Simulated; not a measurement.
# Co4Ta2Ga2, PBE: a self-consistent calculation at fixed positions

Program: an electronic-structure code (development build), plane waves with its own PAW datasets. The cell is a slab in vacuum. It was generated, and needn't be a real material.

## Input

Lengths are in Å, energies in eV and positions fractional. Keys for the starting density, mixing and convergence are left out.

```yaml
crystal:
  lattice:
    - [4.282304, 0.0, 0.0]
    - [-2.140092, -3.708361, 0.0]
    - [0.0, 0.0, 14.893556]
  atoms:
    - { symbol: Co, position: [0.40033, 0.787523, 0.001069] }
    - { symbol: Co, position: [0.558974, 0.374899, 0.264509] }
    - { symbol: Co, position: [0.937891, 0.007288, 0.150881] }
    - { symbol: Co, position: [0.28478, 0.729307, 0.386876] }
    - { symbol: Ta, position: [0.715866, 0.424149, 0.084354] }
    - { symbol: Ta, position: [0.988077, 0.040347, 0.317113] }
    - { symbol: Ga, position: [0.340259, 0.740937, 0.203832] }
    - { symbol: Ga, position: [0.638959, 0.313251, 0.444057] }
kpoints:
  mp_grid: { grid: [5, 5, 1], shift: [0.0, 0.0, 0.0] }
magnetization:
  spin_polarized: false
scf:
  occupations: { method: fermi_dirac }
  lower_state_search: "off"
hamiltonian:
  pseudopotentials: { kind: paw }
  xc: pbe
basis:
  ecutwfc: 420
```

## Result

- Free energy: -47930.7722 eV per cell, -5991.3465 eV per atom (its zero depends on the PAW datasets)
- Energy extrapolated to zero smearing: -47930.6315 eV per cell
- Valence electrons: 120
- k-points at the start of the run: 13
- Spin: not polarised

Electrons near each atom are the smooth valence density's integral over a sphere (radii in Å: Co 1.39, Ta 1.40, Ga 1.40). The spheres may overlap, only waves up to 11 Å⁻¹ are summed, and the values aren't ionic charges.

| Atom | Electrons |
|---|---|
| Co 1 | 16.18 |
| Co 2 | 17.04 |
| Co 3 | 16.97 |
| Co 4 | 16.70 |
| Ta 5 | 11.01 |
| Ta 6 | 11.30 |
| Ga 7 | 12.33 |
| Ga 8 | 11.92 |

Long-wave Fourier components of the smooth valence density, as the integral over the cell of the density times exp(-iG·r), in electrons:

| h k l | d, Å | Re | Im |
|---|---|---|---|
| 0 0 1 | 14.894 | 9.67 | -75.8 |
| 0 0 2 | 7.447 | -5.42 | 3.07 |
| 0 0 3 | 4.965 | 7.93 | -12.4 |
| 0 0 4 | 3.723 | 3.05 | 11.2 |
| 1 0 0 | 3.709 | -19.7 | -3.74 |
| 0 1 0 | 3.708 | 1.84 | 11.9 |
| 1 -1 0 | 3.708 | -12.5 | -1.33 |
| 1 0 1 | 3.599 | -1.09 | 7.14 |
| 1 0 -1 | 3.599 | 0.24 | -3.84 |
| 0 1 1 | 3.599 | 9.33 | 10.6 |
| 0 1 -1 | 3.599 | 6.11 | 14.5 |
| 1 -1 1 | 3.598 | -0.30 | 8.68 |
| 1 -1 -1 | 3.598 | 7.04 | 15.8 |
| 1 0 2 | 3.320 | 4.47 | -11.5 |

This state isn't known to be the ground state. Spin polarisation was switched off, and a magnetic state may lie much lower.
